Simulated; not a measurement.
# W, a composed functional: a self-consistent calculation at fixed positions

Program: an electronic-structure code (development build), plane waves with its own PAW datasets. The system is an isolated atom, molecule or cluster in a periodic box.

## Input

Lengths are in Å, energies in eV and positions fractional. Keys for the starting density, mixing and convergence are left out.

```yaml
crystal:
  lattice:
    - [9.950319, 0.0, 0.0]
    - [0.0, 9.950319, 0.0]
    - [0.0, 0.0, 9.950319]
  atoms:
    - { symbol: W, position: [0.5, 0.5, 0.5], spin: 4.0 }
kpoints:
  mp_grid: { grid: [1, 1, 1], shift: [0, 0, 0] }
magnetization:
  spin_polarized: true
scf:
  occupations: { method: fermi_dirac }
hamiltonian:
  pseudopotentials: { kind: paw }
  xc: { exchange: pbesol, correlation: pbesol, exx: { coeff: 0.194 } }
basis:
  ecutwfc: 420
```

## Result

- Free energy: -10274.5626 eV per cell, -10274.5626 eV per atom (its zero depends on the PAW datasets)
- Energy extrapolated to zero smearing: -10274.5626 eV per cell
- Valence electrons: 14
- k-points at the start of the run: 1
- Spin: collinear
- Total spin moment of the cell: about 6.0 μB

Electrons near each atom are the smooth valence density's integral over a sphere (radii in Å: W 1.40). The spheres may overlap, only waves up to 11 Å⁻¹ are summed, and the values aren't ionic charges. The spin moments are the program's own, from other spheres that don't overlap.

| Atom | Electrons | Spin moment, μB |
|---|---|---|
| W 1 | 12.08 | 6.00 |

Long-wave Fourier components of the smooth valence density, as its integral over the cell times exp(-iG·r), in electrons:

| h k l | d, Å | Re | Im |
|---|---|---|---|
| 0 0 1 | 9.950 | -13.1 | 0.00 |
| 0 1 0 | 9.950 | -13.1 | 0.00 |
| 1 0 0 | 9.950 | -13.1 | 0.00 |
| 0 1 1 | 7.036 | 12.2 | 0.00 |
| 0 1 -1 | 7.036 | 12.2 | 0.00 |
| 1 0 1 | 7.036 | 12.2 | 0.00 |
| 1 0 -1 | 7.036 | 12.2 | 0.00 |
| 1 1 0 | 7.036 | 12.2 | 0.00 |
| 1 -1 0 | 7.036 | 12.2 | 0.00 |
| 1 1 1 | 5.745 | -11.5 | 0.00 |
| 1 1 -1 | 5.745 | -11.5 | 0.00 |
| 1 -1 1 | 5.745 | -11.5 | 0.00 |
| 1 -1 -1 | 5.745 | -11.5 | 0.00 |
| 0 0 2 | 4.975 | 10.8 | 0.00 |

This state isn't known to be the ground state.
